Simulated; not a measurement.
# RbTiF4, r2SCANh: a self-consistent calculation at fixed positions

Program: an electronic-structure code (development build), plane waves with its own PAW datasets. The cell is a known structure type with other elements put in, at an estimated volume. It was generated, and needn't be a real material.

## Input

Lengths are in Å, energies in eV and positions fractional. Keys for the starting density, mixing and convergence are left out.

```yaml
crystal:
  lattice:
    - [3.675763, 0.0, 0.0]
    - [0.0, 3.675763, 0.0]
    - [0.0, 0.0, 6.335683]
  atoms:
    - { symbol: Rb, position: [0.5, 0.5, 0.5], spin: 0.0 }
    - { symbol: Ti, position: [0.0, 0.0, 0.0], spin: 1.0 }
    - { symbol: F, position: [0.5, 0.0, 0.0], spin: 0.0 }
    - { symbol: F, position: [0.0, 0.5, 0.0], spin: 0.0 }
    - { symbol: F, position: [0.0, 0.0, 0.277], spin: 0.0 }
    - { symbol: F, position: [0.0, 0.0, 0.723], spin: 0.0 }
kpoints:
  mp_grid: { grid: [3, 3, 2], shift: [0, 0, 0] }
magnetization:
  spin_polarized: true
scf:
  occupations: { method: fermi_dirac, width: 0.1434 }
hamiltonian:
  pseudopotentials: { kind: paw }
  xc: r2scanh
basis:
  ecutwfc: 500
```

## Result

The hybrid ran on the mesh above. Its free energy and density were then corrected to a 5×5×3 mesh, by adding the change that an r2SCAN run showed between the two meshes.

- Free energy: -9027.9901 eV per cell, -1504.6650 eV per atom (its zero depends on the PAW datasets)
- Valence electrons: 49
- k-points at the start of the run: 6
- Spin: collinear
- Total spin moment of the cell: about 1.0 μB

Electrons near each atom are the smooth valence density's integral over a sphere (radii in Å: Rb 1.40, Ti 1.40, F 0.96). The spheres may overlap, only waves up to 11 Å⁻¹ are summed, and the values aren't ionic charges. The spin moments are the program's own, from other spheres that don't overlap.

| Atom | Electrons | Spin moment, μB |
|---|---|---|
| Rb 1 | 7.45 | 0.00 |
| Ti 2 | 13.54 | 0.64 |
| F 3 | 6.91 | 0.04 |
| F 4 | 6.91 | 0.04 |
| F 5 | 6.84 | -0.01 |
| F 6 | 6.84 | -0.01 |

Long-wave Fourier components of the smooth valence density, as its integral over the cell times exp(-iG·r), in electrons:

| h k l | d, Å | Re | Im |
|---|---|---|---|
| 0 0 1 | 6.336 | 14.3 | 0.00 |
| 0 1 0 | 3.676 | 15.2 | 0.00 |
| 1 0 0 | 3.676 | 15.2 | 0.00 |
| 0 1 1 | 3.179 | 10.1 | 0.00 |
| 0 1 -1 | 3.179 | 10.1 | 0.00 |
| 1 0 1 | 3.179 | 10.1 | 0.00 |
| 1 0 -1 | 3.179 | 10.1 | 0.00 |
| 0 0 2 | 3.168 | 12.7 | 0.00 |
| 1 1 0 | 2.599 | 9.82 | 0.00 |
| 1 -1 0 | 2.599 | 9.82 | 0.00 |
| 1 1 1 | 2.405 | -8.17 | 0.00 |
| 1 1 -1 | 2.405 | -8.17 | 0.00 |
| 1 -1 1 | 2.405 | -8.17 | 0.00 |
| 1 -1 -1 | 2.405 | -8.17 | 0.00 |

This state isn't known to be the ground state. A hybrid can settle in a wrong state on a partly filled d or f shell, so these values are doubtful.
